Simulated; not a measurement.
# Ir2Nb6, r2SCAN: a self-consistent calculation at fixed positions

Program: an electronic-structure code (development build), plane waves with its own PAW datasets. The cell is a known structure type with other elements put in, at an estimated volume. It was generated, and needn't be a real material.

## Input

Lengths are in Å, energies in eV and positions fractional. Keys for the starting density, mixing and convergence are left out.

```yaml
crystal:
  lattice:
    - [5.068177, 0.0, 0.0]
    - [0.0, 5.068177, 0.0]
    - [0.0, 0.0, 5.068177]
  atoms:
    - { symbol: Ir, position: [0.0, 0.0, 0.0] }
    - { symbol: Ir, position: [0.5, 0.5, 0.5] }
    - { symbol: Nb, position: [0.25, 0.0, 0.5] }
    - { symbol: Nb, position: [0.5, 0.75, 0.0] }
    - { symbol: Nb, position: [0.75, 0.0, 0.5] }
    - { symbol: Nb, position: [0.5, 0.25, 0.0] }
    - { symbol: Nb, position: [0.0, 0.5, 0.75] }
    - { symbol: Nb, position: [0.0, 0.5, 0.25] }
kpoints:
  mp_grid: { grid: [4, 4, 4], shift: [0.5, 0.5, 0.5] }
magnetization:
  spin_polarized: false
scf:
  occupations: { method: methfessel_paxton, width: 0.2646 }
  lower_state_search: "off"
hamiltonian:
  pseudopotentials: { kind: paw }
  xc: r2scan
basis:
  ecutwfc: 500
```

## Result

- Free energy: -51282.6995 eV per cell, -6410.3374 eV per atom (its zero depends on the PAW datasets)
- Energy extrapolated to zero smearing: -51282.6982 eV per cell
- Valence electrons: 112
- k-points at the start of the run: 4
- Spin: not polarised

Electrons near each atom are the smooth valence density's integral over a sphere (radii in Å: Ir 1.40, Nb 1.40). The spheres may overlap, only waves up to 11 Å⁻¹ are summed, and the values aren't ionic charges.

| Atom | Electrons |
|---|---|
| Ir 1 | 16.23 |
| Ir 2 | 16.23 |
| Nb 3 | 11.64 |
| Nb 4 | 11.64 |
| Nb 5 | 11.64 |
| Nb 6 | 11.64 |
| Nb 7 | 11.64 |
| Nb 8 | 11.64 |

Long-wave Fourier components of the smooth valence density, as its integral over the cell times exp(-iG·r), in electrons:

| h k l | d, Å | Re | Im |
|---|---|---|---|
| 0 1 1 | 3.584 | 6.95 | 0.00 |
| 0 1 -1 | 3.584 | 6.95 | 0.00 |
| 1 0 1 | 3.584 | 6.95 | 0.00 |
| 1 0 -1 | 3.584 | 6.95 | 0.00 |
| 1 1 0 | 3.584 | 6.95 | 0.00 |
| 1 -1 0 | 3.584 | 6.95 | 0.00 |
| 0 0 2 | 2.534 | 27.7 | 0.00 |
| 0 2 0 | 2.534 | 27.7 | 0.00 |
| 2 0 0 | 2.534 | 27.7 | 0.00 |
| 0 1 2 | 2.267 | 18.4 | 0.00 |
| 0 1 -2 | 2.267 | 18.4 | 0.00 |
| 0 2 1 | 2.267 | -18.4 | 0.00 |
| 0 2 -1 | 2.267 | -18.4 | 0.00 |
| 1 0 2 | 2.267 | -18.4 | 0.00 |

This state isn't known to be the ground state.
